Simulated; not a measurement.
# Au6Ti2B2, a composed functional: a self-consistent calculation at fixed positions

Program: an electronic-structure code (development build), plane waves with its own PAW datasets. The cell is a known structure type with other elements put in, at an estimated volume. It was generated, and needn't be a real material.

## Input

Lengths are in Å, energies in eV and positions fractional. Keys for the starting density, mixing and convergence are left out.

```yaml
crystal:
  lattice:
    - [2.782893, 4.820112, 0.0]
    - [-2.782893, 4.820112, 0.0]
    - [0.0, -3.213404, 5.936057]
  atoms:
    - { symbol: Au, position: [0.95163, 0.25, 0.75] }
    - { symbol: Au, position: [0.54837, 0.95163, 0.75] }
    - { symbol: Au, position: [0.25, 0.54837, 0.75] }
    - { symbol: Au, position: [0.04837, 0.75, 0.25] }
    - { symbol: Au, position: [0.45163, 0.04837, 0.25] }
    - { symbol: Au, position: [0.75, 0.45163, 0.25] }
    - { symbol: Ti, position: [0.0, 0.0, 0.0] }
    - { symbol: Ti, position: [0.5, 0.5, 0.5] }
    - { symbol: B, position: [0.25, 0.25, 0.75] }
    - { symbol: B, position: [0.75, 0.75, 0.25] }
kpoints:
  mp_grid: { grid: [4, 4, 3], shift: [0.0, 0.0, 0.5] }
magnetization:
  spin_polarized: false
scf:
  occupations: { method: fermi_dirac }
  lower_state_search: "off"
hamiltonian:
  pseudopotentials: { kind: paw }
  xc: { exchange: r2scan, correlation: pbe }
basis:
  ecutwfc: 500
```

## Result

- Free energy: -84272.3585 eV per cell, -8427.2358 eV per atom (its zero depends on the PAW datasets)
- Energy extrapolated to zero smearing: -84272.2687 eV per cell
- Valence electrons: 144
- k-points at the start of the run: 17
- Spin: not polarised

Electrons near each atom are the smooth valence density's integral over a sphere (radii in Å: Au 1.40, Ti 1.40, B 1.15). The spheres may overlap, only waves up to 11 Å⁻¹ are summed, and the values aren't ionic charges.

| Atom | Electrons |
|---|---|
| Au 1 | 18.51 |
| Au 2 | 18.51 |
| Au 3 | 18.51 |
| Au 4 | 18.51 |
| Au 5 | 18.51 |
| Au 6 | 18.51 |
| Ti 7 | 11.54 |
| Ti 8 | 11.54 |
| B 9 | 6.18 |
| B 10 | 6.18 |

Long-wave Fourier components of the smooth valence density, as its integral over the cell times exp(-iG·r), in electrons:

| h k l | d, Å | Re | Im |
|---|---|---|---|
| 0 1 -1 | 4.239 | 2.18 | 0.00 |
| 1 1 0 | 4.239 | 2.18 | 0.00 |
| 1 0 -1 | 4.239 | 2.18 | 0.00 |
| 0 1 1 | 3.271 | 28.8 | 0.00 |
| 1 0 1 | 3.271 | 28.8 | 0.00 |
| 1 1 -2 | 3.271 | 28.8 | 0.00 |
| 0 0 2 | 2.968 | -57.6 | 0.00 |
| 1 2 -1 | 2.783 | -14.6 | 0.00 |
| 1 -1 0 | 2.783 | -14.6 | 0.00 |
| 2 1 -1 | 2.783 | -14.6 | 0.00 |
| 1 2 0 | 2.520 | -48.5 | 0.00 |
| 1 2 -2 | 2.520 | 48.4 | 0.00 |
| 1 -1 1 | 2.520 | -48.5 | 0.00 |
| 1 -1 -1 | 2.520 | 48.5 | 0.00 |

This state isn't known to be the ground state.
